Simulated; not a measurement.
# Sm2Te6, r2SCAN: a self-consistent calculation at fixed positions

Program: an electronic-structure code (development build), plane waves with its own PAW datasets. The cell is disordered. It was generated, and needn't be a real material.

## Input

Lengths are in Å, energies in eV and positions fractional. Keys for the starting density, mixing and convergence are left out.

```yaml
crystal:
  lattice:
    - [6.738016, 0.508926, 0.886823]
    - [0.235378, 5.87031, 1.131723]
    - [1.482308, -1.32801, 6.394306]
  atoms:
    - { symbol: Sm, position: [0.250585, 0.306792, 0.467035] }
    - { symbol: Sm, position: [0.605099, 0.328437, 0.90073] }
    - { symbol: Te, position: [0.487033, 0.797133, 0.225467] }
    - { symbol: Te, position: [0.797787, 0.57351, 0.422563] }
    - { symbol: Te, position: [0.023699, 0.842612, 0.630324] }
    - { symbol: Te, position: [0.072571, 0.537195, 0.968177] }
    - { symbol: Te, position: [0.109248, 0.035787, 0.000595] }
    - { symbol: Te, position: [0.749863, 0.084416, 0.407749] }
kpoints:
  mp_grid: { grid: [3, 3, 3], shift: [0.5, 0.0, 0.0] }
magnetization:
  spin_polarized: false
scf:
  occupations: { method: gaussian, width: 0.0143 }
  lower_state_search: standard
hamiltonian:
  pseudopotentials: { kind: paw }
  xc: r2scan
basis:
  ecutwfc: 500
```

## Result

- Free energy: -58477.4426 eV per cell, -7309.6803 eV per atom (its zero depends on the PAW datasets)
- Energy extrapolated to zero smearing: -58477.4419 eV per cell
- Valence electrons: 128
- k-points at the start of the run: 14
- Spin: not polarised

Electrons near each atom are the smooth valence density's integral over a sphere (radii in Å: Sm 1.40, Te 1.40). The spheres may overlap, only waves up to 11 Å⁻¹ are summed, and the values aren't ionic charges.

| Atom | Electrons |
|---|---|
| Sm 1 | 13.64 |
| Sm 2 | 13.60 |
| Te 3 | 14.11 |
| Te 4 | 14.13 |
| Te 5 | 14.14 |
| Te 6 | 14.11 |
| Te 7 | 14.06 |
| Te 8 | 14.13 |

Long-wave Fourier components of the smooth valence density, as the integral over the cell of the density times exp(-iG·r), in electrons:

| h k l | d, Å | Re | Im |
|---|---|---|---|
| 1 0 0 | 6.368 | 16.5 | 3.83 |
| 0 0 1 | 6.317 | -6.00 | -9.89 |
| 0 1 0 | 5.918 | 0.33 | 0.05 |
| 1 0 1 | 5.487 | 6.93 | 0.86 |
| 1 1 0 | 4.692 | 1.06 | 5.79 |
| 0 1 -1 | 4.439 | -9.84 | 1.70 |
| 0 1 1 | 4.208 | 2.91 | -6.20 |
| 1 1 1 | 4.194 | -6.58 | 4.07 |
| 1 -1 0 | 4.049 | 3.97 | -10.7 |
| 1 0 -1 | 3.885 | -6.89 | -29.3 |
| 1 -1 1 | 3.873 | 12.0 | 0.44 |
| 1 1 -1 | 3.447 | 28.9 | -22.8 |
| 2 0 1 | 3.321 | 43.6 | -16.9 |
| 1 0 2 | 3.299 | 5.55 | -15.0 |

This state isn't known to be the ground state. Spin polarisation was switched off, and a magnetic state may lie much lower.
